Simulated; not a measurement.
# Na4Sr2Ga8, r2SCAN: a self-consistent calculation at fixed positions

Program: an electronic-structure code (development build), plane waves with its own PAW datasets. The cell is a known structure type with other elements put in, then strained and with its atoms displaced. It was generated, and needn't be a real material.

## Input

Lengths are in Å, energies in eV and positions fractional. Keys for the starting density, mixing and convergence are left out.

```yaml
crystal:
  lattice:
    - [0.05054, 6.340993, -0.101623]
    - [9.200481, -3.098802, -0.194547]
    - [0.614619, 0.104133, -6.456479]
  atoms:
    - { symbol: Na, position: [0.254101, 0.614617, 0.14997] }
    - { symbol: Na, position: [0.633951, 0.379137, 0.344021] }
    - { symbol: Na, position: [0.774572, 0.396486, 0.808945] }
    - { symbol: Na, position: [0.369839, 0.604078, 0.679546] }
    - { symbol: Sr, position: [0.802764, 0.014566, 0.731589] }
    - { symbol: Sr, position: [0.231423, 0.023988, 0.272608] }
    - { symbol: Ga, position: [0.240587, 0.876789, 0.740244] }
    - { symbol: Ga, position: [0.387087, 0.177541, 0.742831] }
    - { symbol: Ga, position: [0.742439, 0.120505, 0.253152] }
    - { symbol: Ga, position: [0.653323, 0.858748, 0.294077] }
    - { symbol: Ga, position: [0.826747, 0.671409, 0.007001] }
    - { symbol: Ga, position: [0.101112, 0.289757, 0.519574] }
    - { symbol: Ga, position: [0.163798, 0.30645, 0.950263] }
    - { symbol: Ga, position: [0.850789, 0.688084, 0.455946] }
kpoints:
  mp_grid: { grid: [3, 2, 3], shift: [0.0, 0.0, 0.5] }
magnetization:
  spin_polarized: false
scf:
  occupations: { method: fermi_dirac, width: 0.0484 }
  lower_state_search: "off"
hamiltonian:
  pseudopotentials: { kind: paw }
  xc: r2scan
basis:
  ecutwfc: 500
```

## Result

- Free energy: -43387.7400 eV per cell, -3099.1243 eV per atom (its zero depends on the PAW datasets)
- Energy extrapolated to zero smearing: -43387.7082 eV per cell
- Valence electrons: 160
- k-points at the start of the run: 10
- Spin: not polarised

Electrons near each atom are the smooth valence density's integral over a sphere (radii in Å: Na 1.40, Sr 1.40, Ga 1.40). The spheres may overlap, only waves up to 11 Å⁻¹ are summed, and the values aren't ionic charges.

| Atom | Electrons |
|---|---|
| Na 1 | 8.22 |
| Na 2 | 8.25 |
| Na 3 | 8.30 |
| Na 4 | 8.25 |
| Sr 5 | 8.01 |
| Sr 6 | 8.00 |
| Ga 7 | 11.74 |
| Ga 8 | 11.92 |
| Ga 9 | 11.94 |
| Ga 10 | 12.00 |
| Ga 11 | 11.69 |
| Ga 12 | 11.81 |
| Ga 13 | 11.83 |
| Ga 14 | 11.80 |

Long-wave Fourier components of the smooth valence density, as its integral over the cell times exp(-iG·r), in electrons:

| h k l | d, Å | Re | Im |
|---|---|---|---|
| 0 1 0 | 9.160 | 4.71 | -5.05 |
| 0 0 1 | 6.436 | -7.19 | 3.39 |
| 1 0 0 | 6.013 | 5.90 | 4.57 |
| 1 -1 0 | 5.967 | 7.80 | 0.13 |
| 0 1 1 | 5.593 | 3.44 | -3.26 |
| 0 1 -1 | 4.990 | -16.9 | 4.93 |
| 0 2 0 | 4.580 | -21.3 | -5.56 |
| 1 0 1 | 4.553 | 30.1 | -3.46 |
| 1 1 0 | 4.425 | -19.8 | -1.39 |
| 1 -1 -1 | 4.398 | -16.0 | -2.17 |
| 1 -2 0 | 4.371 | -15.3 | 2.43 |
| 1 -1 1 | 4.354 | 10.5 | -0.40 |
| 1 0 -1 | 4.249 | -24.8 | -6.98 |
| 0 2 1 | 3.965 | -5.94 | -8.64 |

This state isn't known to be the ground state.
